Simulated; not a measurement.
# Sr2Se2, a composed functional: a self-consistent calculation at fixed positions

Program: an electronic-structure code (development build), plane waves with its own PAW datasets. The cell is strained, with displaced atoms. It was generated, and needn't be a real material.

## Input

Lengths are in Å, energies in eV and positions fractional. Keys for the starting density, mixing and convergence are left out.

```yaml
crystal:
  lattice:
    - [-3.193253, -0.006495, 3.154892]
    - [3.213874, -0.001799, 3.175513]
    - [0.004696, 6.349244, -0.008294]
  atoms:
    - { symbol: Sr, position: [0.964633, 0.998719, 0.985093] }
    - { symbol: Sr, position: [0.485035, 0.493385, 0.4924] }
    - { symbol: Se, position: [0.021237, 0.022554, 0.479144] }
    - { symbol: Se, position: [0.520184, 0.523942, 0.003588] }
kpoints:
  mp_grid: { grid: [4, 4, 3], shift: [0.5, 0.5, 0.5] }
magnetization:
  spin_polarized: false
scf:
  occupations: { method: fermi_dirac }
  lower_state_search: "off"
hamiltonian:
  pseudopotentials: { kind: paw }
  xc: { exchange: rpbe, correlation: pbe }
basis:
  ecutwfc: 420
```

## Result

- Free energy: -18060.2948 eV per cell, -4515.0737 eV per atom (its zero depends on the PAW datasets)
- Energy extrapolated to zero smearing: -18060.2948 eV per cell
- Valence electrons: 52
- k-points at the start of the run: 24
- Spin: not polarised

Electrons near each atom are the smooth valence density's integral over a sphere (radii in Å: Sr 1.40, Se 1.40). The spheres may overlap, only waves up to 11 Å⁻¹ are summed, and the values aren't ionic charges.

| Atom | Electrons |
|---|---|
| Sr 1 | 8.01 |
| Sr 2 | 8.01 |
| Se 3 | 15.10 |
| Se 4 | 15.10 |

Long-wave Fourier components of the smooth valence density, as the integral over the cell of the density times exp(-iG·r), in electrons:

| h k l | d, Å | Re | Im |
|---|---|---|---|
| 0 0 1 | 6.349 | 0.10 | -1.90 |
| 0 1 0 | 4.518 | 0.02 | -0.11 |
| 1 0 0 | 4.489 | -0.14 | 0.76 |
| 0 1 -1 | 3.682 | -12.8 | 4.40 |
| 0 1 1 | 3.680 | -13.2 | 3.36 |
| 1 0 -1 | 3.670 | -12.9 | 5.53 |
| 1 0 1 | 3.660 | -13.5 | 4.46 |
| 1 -1 0 | 3.204 | 32.8 | 1.68 |
| 0 0 2 | 3.175 | 32.1 | 3.82 |
| 1 1 0 | 3.165 | 31.5 | -4.45 |
| 1 -1 -1 | 2.862 | 0.04 | 2.27 |
| 1 -1 1 | 2.858 | -0.08 | -0.56 |
| 1 1 -1 | 2.836 | 0.49 | 1.69 |
| 1 1 1 | 2.830 | -0.51 | -0.99 |

This state isn't known to be the ground state.
